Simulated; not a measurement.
# Sr4Pt4In2, HSE06: a self-consistent calculation at fixed positions

Program: an electronic-structure code (development build), plane waves with its own PAW datasets. The cell is a known structure type with other elements put in, then strained and with its atoms displaced. It was generated, and needn't be a real material.

## Input

Lengths are in Å, energies in eV and positions fractional. Keys for the starting density, mixing and convergence are left out.

```yaml
crystal:
  lattice:
    - [0.043848, 5.920881, 0.027404]
    - [5.203974, -2.922343, 0.063742]
    - [1.83857, -0.022375, -8.243889]
  atoms:
    - { symbol: Sr, position: [0.507942, 0.714851, 0.635476] }
    - { symbol: Sr, position: [0.787699, 0.301964, 0.863299] }
    - { symbol: Sr, position: [0.502157, 0.31214, 0.352506] }
    - { symbol: Sr, position: [0.225091, 0.714899, 0.135479] }
    - { symbol: Pt, position: [0.292558, 0.282982, 0.982855] }
    - { symbol: Pt, position: [0.994142, 0.73559, 0.497973] }
    - { symbol: Pt, position: [0.724535, 0.747358, 0.009471] }
    - { symbol: Pt, position: [0.984649, 0.274907, 0.501257] }
    - { symbol: In, position: [0.149275, 0.993339, 0.7532] }
    - { symbol: In, position: [0.87334, 0.005653, 0.250595] }
kpoints:
  mp_grid: { grid: [2, 2, 1], shift: [0, 0, 0] }
magnetization:
  spin_polarized: false
scf:
  occupations: { method: fermi_dirac }
hamiltonian:
  pseudopotentials: { kind: paw }
  xc: hse06
basis:
  ecutwfc: 420
```

## Result

The hybrid ran on the mesh above. Its free energy and density were then corrected to a 4×4×2 mesh, by adding the change that a PBE run showed between the two meshes.

- Free energy: -75499.8364 eV per cell, -7549.9836 eV per atom (its zero depends on the PAW datasets)
- Valence electrons: 138
- k-points at the start of the run: 4
- Spin: not polarised

Electrons near each atom are the smooth valence density's integral over a sphere (radii in Å: Sr 1.40, Pt 1.40, In 1.40). The spheres may overlap, only waves up to 11 Å⁻¹ are summed, and the values aren't ionic charges.

| Atom | Electrons |
|---|---|
| Sr 1 | 8.05 |
| Sr 2 | 8.06 |
| Sr 3 | 8.04 |
| Sr 4 | 8.05 |
| Pt 5 | 16.99 |
| Pt 6 | 17.01 |
| Pt 7 | 17.00 |
| Pt 8 | 16.97 |
| In 9 | 11.54 |
| In 10 | 11.58 |

Long-wave Fourier components of the smooth valence density, as its integral over the cell times exp(-iG·r), in electrons:

| h k l | d, Å | Re | Im |
|---|---|---|---|
| 0 0 1 | 8.270 | 0.52 | 0.37 |
| 1 0 0 | 5.161 | 25.8 | 1.76 |
| 0 1 0 | 5.117 | 5.66 | 1.08 |
| 1 -1 0 | 5.089 | 28.6 | -0.10 |
| 0 1 1 | 4.811 | 2.47 | -0.07 |
| 1 0 1 | 4.578 | -17.3 | -2.84 |
| 1 -1 -1 | 4.561 | 15.1 | 1.97 |
| 1 0 -1 | 4.203 | -31.3 | -1.35 |
| 1 -1 1 | 4.138 | 27.3 | -0.30 |
| 0 0 2 | 4.135 | 31.2 | 1.68 |
| 0 1 -1 | 4.003 | -1.04 | -0.24 |
| 0 1 2 | 3.593 | 2.58 | -0.22 |
| 1 -1 -2 | 3.395 | -1.16 | 0.24 |
| 1 0 2 | 3.388 | 4.29 | 3.22 |

This state isn't known to be the ground state.
